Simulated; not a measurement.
# Sc4Os3Si, PBE: a self-consistent calculation at fixed positions

Program: an electronic-structure code (development build), plane waves with its own PAW datasets. The cell is a crystal's, with a point defect. It was generated, and needn't be a real material.

## Input

Lengths are in Å, energies in eV and positions fractional. Keys for the starting density, mixing and convergence are left out.

```yaml
crystal:
  lattice:
    - [3.224442, 3.290812, -3.201986]
    - [-3.094721, 3.34587, 3.386765]
    - [3.093682, 0.15725, 3.228476]
  atoms:
    - { symbol: Sc, position: [0.255181, 0.25929, 0.489438] }
    - { symbol: Sc, position: [0.726347, 0.751521, 0.500744] }
    - { symbol: Sc, position: [0.519354, 0.019485, 0.983204] }
    - { symbol: Sc, position: [0.993717, 0.494139, 0.993677] }
    - { symbol: Os, position: [0.01262, 0.011177, 0.017949] }
    - { symbol: Si, position: [0.498681, 0.510107, 0.984492] }
    - { symbol: Os, position: [0.741821, 0.252993, 0.488736] }
    - { symbol: Os, position: [0.271279, 0.776717, 0.489989] }
kpoints:
  mp_grid: { grid: [4, 4, 4], shift: [0.0, 0.5, 0.0] }
magnetization:
  spin_polarized: false
scf:
  occupations: { method: fermi_dirac }
  lower_state_search: "off"
hamiltonian:
  pseudopotentials: { kind: paw }
  xc: pbe
basis:
  ecutwfc: 420
```

## Result

- Free energy: -43335.6892 eV per cell, -5416.9612 eV per atom (its zero depends on the PAW datasets)
- Energy extrapolated to zero smearing: -43335.6163 eV per cell
- Valence electrons: 96
- k-points at the start of the run: 32
- Spin: not polarised

Electrons near each atom are the smooth valence density's integral over a sphere (radii in Å: Sc 1.40, Os 1.40, Si 1.40). The spheres may overlap, only waves up to 11 Å⁻¹ are summed, and the values aren't ionic charges.

| Atom | Electrons |
|---|---|
| Sc 1 | 9.89 |
| Sc 2 | 9.91 |
| Sc 3 | 9.96 |
| Sc 4 | 9.82 |
| Os 5 | 14.79 |
| Si 6 | 3.37 |
| Os 7 | 14.86 |
| Os 8 | 14.81 |

Long-wave Fourier components of the smooth valence density, as its integral over the cell times exp(-iG·r), in electrons:

| h k l | d, Å | Re | Im |
|---|---|---|---|
| 0 1 0 | 5.385 | 12.1 | -2.37 |
| 1 0 0 | 5.335 | 6.51 | 0.38 |
| 1 -1 0 | 4.560 | -10.2 | 0.30 |
| 0 0 1 | 4.460 | -10.1 | -2.12 |
| 0 1 1 | 3.578 | 7.05 | -2.66 |
| 1 0 1 | 3.475 | 11.5 | -1.37 |
| 1 0 -1 | 3.371 | 12.5 | 1.91 |
| 1 1 0 | 3.312 | 3.61 | -3.46 |
| 0 1 -1 | 3.307 | 7.90 | -0.72 |
| 1 -1 -1 | 3.257 | 3.81 | 0.85 |
| 1 -1 1 | 3.124 | 3.25 | -1.30 |
| 1 -2 0 | 2.773 | 7.08 | -0.61 |
| 2 -1 0 | 2.753 | 7.41 | -2.01 |
| 1 1 1 | 2.751 | -7.39 | -0.22 |

This state isn't known to be the ground state.
